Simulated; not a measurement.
# Cr2F8Sr2, PBE: a self-consistent calculation at fixed positions

Program: an electronic-structure code (development build), plane waves with its own PAW datasets. The cell matches entry 1534091 of the Crystallography Open Database, at 1.024 times its volume per atom.

## Input

Lengths are in Å, energies in eV and positions fractional. Keys for the starting density, mixing and convergence are left out.

```yaml
crystal:
  lattice:
    - [-2.85866594, 2.85866594, 5.50266737]
    - [2.85866594, -2.85866594, 5.50266737]
    - [2.85866594, 2.85866594, -5.50266737]
  atoms:
    - { symbol: Cr, position: [0.5, 0.0, 0.5] }
    - { symbol: Cr, position: [0.0, 0.5, 0.5] }
    - { symbol: F, position: [0.8043, 0.3043, 0.8606] }
    - { symbol: F, position: [0.3043, 0.4437, 0.5] }
    - { symbol: F, position: [0.4437, 0.9437, 0.1394] }
    - { symbol: F, position: [0.9437, 0.8043, 0.5] }
    - { symbol: F, position: [0.6957, 0.5563, 0.5] }
    - { symbol: F, position: [0.1957, 0.6957, 0.1394] }
    - { symbol: F, position: [0.0563, 0.1957, 0.5] }
    - { symbol: F, position: [0.5563, 0.0563, 0.8606] }
    - { symbol: Sr, position: [0.25, 0.25, 0.0] }
    - { symbol: Sr, position: [0.75, 0.75, 0.0] }
kpoints:
  mp_grid: { grid: [4, 4, 5], shift: [0.5, 0.5, 0.0] }
magnetization:
  spin_polarized: true
scf:
  occupations: { method: fermi_dirac }
hamiltonian:
  pseudopotentials: { kind: paw }
  xc: pbe
basis:
  ecutwfc: 420
```

## Result

- Free energy: -20325.8408 eV per cell, -1693.8201 eV per atom (its zero depends on the PAW datasets)
- Energy extrapolated to zero smearing: -20325.8407 eV per cell
- Valence electrons: 104
- k-points at the start of the run: 26
- Spin: collinear
- Total spin moment of the cell: about 0.0 μB

Electrons near each atom are the smooth valence density's integral over a sphere (radii in Å: Cr 1.40, F 0.96, Sr 1.40). The spheres may overlap, only waves up to 11 Å⁻¹ are summed, and the values aren't ionic charges. The spin moments are the program's own, from other spheres that don't overlap.

| Atom | Electrons | Spin moment, μB |
|---|---|---|
| Cr 1 | 13.33 | -3.04 |
| Cr 2 | 13.33 | 3.04 |
| F 3 | 6.72 | 0.00 |
| F 4 | 6.72 | 0.00 |
| F 5 | 6.72 | 0.00 |
| F 6 | 6.72 | 0.00 |
| F 7 | 6.72 | 0.00 |
| F 8 | 6.72 | 0.00 |
| F 9 | 6.72 | 0.00 |
| F 10 | 6.72 | 0.00 |
| Sr 11 | 8.04 | 0.00 |
| Sr 12 | 8.04 | 0.00 |

Long-wave Fourier components of the smooth valence density, as its integral over the cell times exp(-iG·r), in electrons:

| h k l | d, Å | Re | Im |
|---|---|---|---|
| 1 1 -1 | 5.503 | 9.72 | 0.00 |
| 0 0 1 | 4.043 | -18.3 | 0.00 |
| 1 -1 0 | 4.043 | -18.3 | 0.00 |
| 0 2 -1 | 3.258 | -30.0 | 0.00 |
| 1 1 0 | 3.258 | -30.0 | 0.00 |
| 1 1 -2 | 3.258 | -30.0 | 0.00 |
| 2 0 -1 | 3.258 | -30.0 | 0.00 |
| 1 -1 1 | 2.859 | -0.61 | 0.00 |
| 1 -1 -1 | 2.859 | -0.61 | 0.00 |
| 2 2 -2 | 2.751 | -15.9 | 0.00 |
| 0 2 0 | 2.537 | 8.84 | 0.00 |
| 0 2 -2 | 2.537 | 8.84 | 0.00 |
| 2 0 0 | 2.537 | 8.84 | 0.00 |
| 2 0 -2 | 2.537 | 8.84 | 0.00 |

This state isn't known to be the ground state.
